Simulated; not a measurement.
# Te2Zr2, PBE0: a self-consistent calculation at fixed positions

Program: an electronic-structure code (development build), plane waves with its own PAW datasets. The cell is strained, with displaced atoms. It was generated, and needn't be a real material.

## Input

Lengths are in Å, energies in eV and positions fractional. Keys for the starting density, mixing and convergence are left out.

```yaml
crystal:
  lattice:
    - [3.910663, 0.081409, -3.707236]
    - [-1.887443, 3.20758, -0.002546]
    - [3.950021, 0.098096, 3.745574]
  atoms:
    - { symbol: Te, position: [0.992765, 0.968495, 0.958476] }
    - { symbol: Te, position: [0.516734, 0.03907, 0.497068] }
    - { symbol: Zr, position: [0.411104, 0.680257, 0.939366] }
    - { symbol: Zr, position: [0.884658, 0.680893, 0.448294] }
kpoints:
  mp_grid: { grid: [2, 4, 2], shift: [0, 0, 0] }
magnetization:
  spin_polarized: false
scf:
  occupations: { method: fermi_dirac }
hamiltonian:
  pseudopotentials: { kind: paw }
  xc: pbe0
basis:
  ecutwfc: 420
```

## Result

The hybrid ran on the mesh above. Its free energy and density were then corrected to a 4×6×4 mesh, by adding the change that a PBE run showed between the two meshes.

- Free energy: -22341.6579 eV per cell, -5585.4145 eV per atom (its zero depends on the PAW datasets)
- Valence electrons: 56
- k-points at the start of the run: 12
- Spin: not polarised

Electrons near each atom are the smooth valence density's integral over a sphere (radii in Å: Te 1.40, Zr 1.40). The spheres may overlap, only waves up to 11 Å⁻¹ are summed, and the values aren't ionic charges.

| Atom | Electrons |
|---|---|
| Te 1 | 14.40 |
| Te 2 | 14.44 |
| Zr 3 | 10.01 |
| Zr 4 | 10.16 |

Long-wave Fourier components of the smooth valence density, as the integral over the cell of the density times exp(-iG·r), in electrons:

| h k l | d, Å | Re | Im |
|---|---|---|---|
| 0 0 1 | 5.077 | -0.63 | 3.59 |
| 1 0 0 | 5.022 | -0.84 | 3.16 |
| 1 0 -1 | 3.726 | 7.80 | -8.03 |
| 1 0 1 | 3.433 | 13.0 | -9.02 |
| 0 1 -1 | 3.331 | 0.72 | 2.02 |
| 1 -1 0 | 3.328 | 1.12 | -2.79 |
| 1 -1 1 | 3.294 | 13.2 | 13.6 |
| 0 1 0 | 3.250 | 14.1 | 11.0 |
| 0 0 2 | 2.538 | 22.1 | 10.3 |
| 2 0 0 | 2.511 | 18.1 | 7.71 |
| 0 1 -2 | 2.476 | 17.2 | 4.00 |
| 2 -1 0 | 2.460 | 22.0 | -6.30 |
| 1 -1 -1 | 2.454 | 16.0 | 6.53 |
| 1 1 -1 | 2.444 | 20.7 | -9.38 |

This state isn't known to be the ground state.
